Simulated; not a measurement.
# Br2N2Hf2, PBEsol with spin-orbit coupling: a self-consistent calculation at fixed positions

Program: an electronic-structure code (development build), plane waves with its own PAW datasets. The cell is strained, with displaced atoms. It was generated, and needn't be a real material.

## Input

Lengths are in Å, energies in eV and positions fractional. Keys for the starting density, mixing and convergence are left out.

```yaml
crystal:
  lattice:
    - [4.173589, -0.105314, -0.046314]
    - [-0.0911, 3.433317, -0.022208]
    - [-0.097253, -0.053909, 8.817144]
  atoms:
    - { symbol: Br, position: [0.242141, 0.215695, 0.341251] }
    - { symbol: Br, position: [0.768746, 0.780918, 0.646273] }
    - { symbol: "N", position: [0.276743, 0.24668, 0.957593] }
    - { symbol: "N", position: [0.757776, 0.731887, 0.046738] }
    - { symbol: Hf, position: [0.242021, 0.755965, 0.097913] }
    - { symbol: Hf, position: [0.740556, 0.260408, 0.911419] }
kpoints:
  mp_grid: { grid: [4, 5, 2], shift: [0.0, 0.5, 0.5] }
magnetization:
  noncollinear: true
  spin_orbit: true
scf:
  occupations: { method: fermi_dirac }
hamiltonian:
  pseudopotentials: { kind: paw_fr }
  xc: pbesol
basis:
  ecutwfc: 420
```

## Result

- Free energy: -37472.6647 eV per cell, -6245.4441 eV per atom (its zero depends on the PAW datasets)
- Energy extrapolated to zero smearing: -37472.6647 eV per cell
- Valence electrons: 76
- k-points at the start of the run: 20
- Spin: spinor wavefunctions, with every site's spin moment under 0.01 μB

Electrons near each atom are the smooth valence density's integral over a sphere (radii in Å: Br 1.40, N 1.02, Hf 1.40). The spheres may overlap, only waves up to 11 Å⁻¹ are summed, and the values aren't ionic charges.

| Atom | Electrons |
|---|---|
| Br 1 | 6.10 |
| Br 2 | 6.04 |
| N 3 | 5.09 |
| N 4 | 5.10 |
| Hf 5 | 24.35 |
| Hf 6 | 24.43 |

Long-wave Fourier components of the smooth valence density, as its integral over the cell times exp(-iG·r), in electrons:

| h k l | d, Å | Re | Im |
|---|---|---|---|
| 0 0 1 | 8.815 | 42.7 | -1.57 |
| 0 0 2 | 4.407 | 20.4 | -1.47 |
| 1 0 0 | 4.168 | 0.06 | 0.02 |
| 1 0 -1 | 3.802 | 25.1 | 1.61 |
| 1 0 1 | 3.736 | -26.8 | -0.82 |
| 0 1 0 | 3.430 | 0.59 | 0.02 |
| 0 1 -1 | 3.211 | -18.3 | 0.12 |
| 0 1 1 | 3.182 | 15.2 | -1.78 |
| 1 0 -2 | 3.063 | 22.4 | 4.67 |
| 1 0 2 | 2.995 | -23.6 | -0.09 |
| 0 0 3 | 2.938 | 3.79 | 1.02 |
| 0 1 -2 | 2.724 | -38.4 | -0.26 |
| 1 -1 0 | 2.719 | -21.3 | -4.81 |
| 0 1 2 | 2.689 | 36.1 | -2.75 |

This state isn't known to be the ground state.
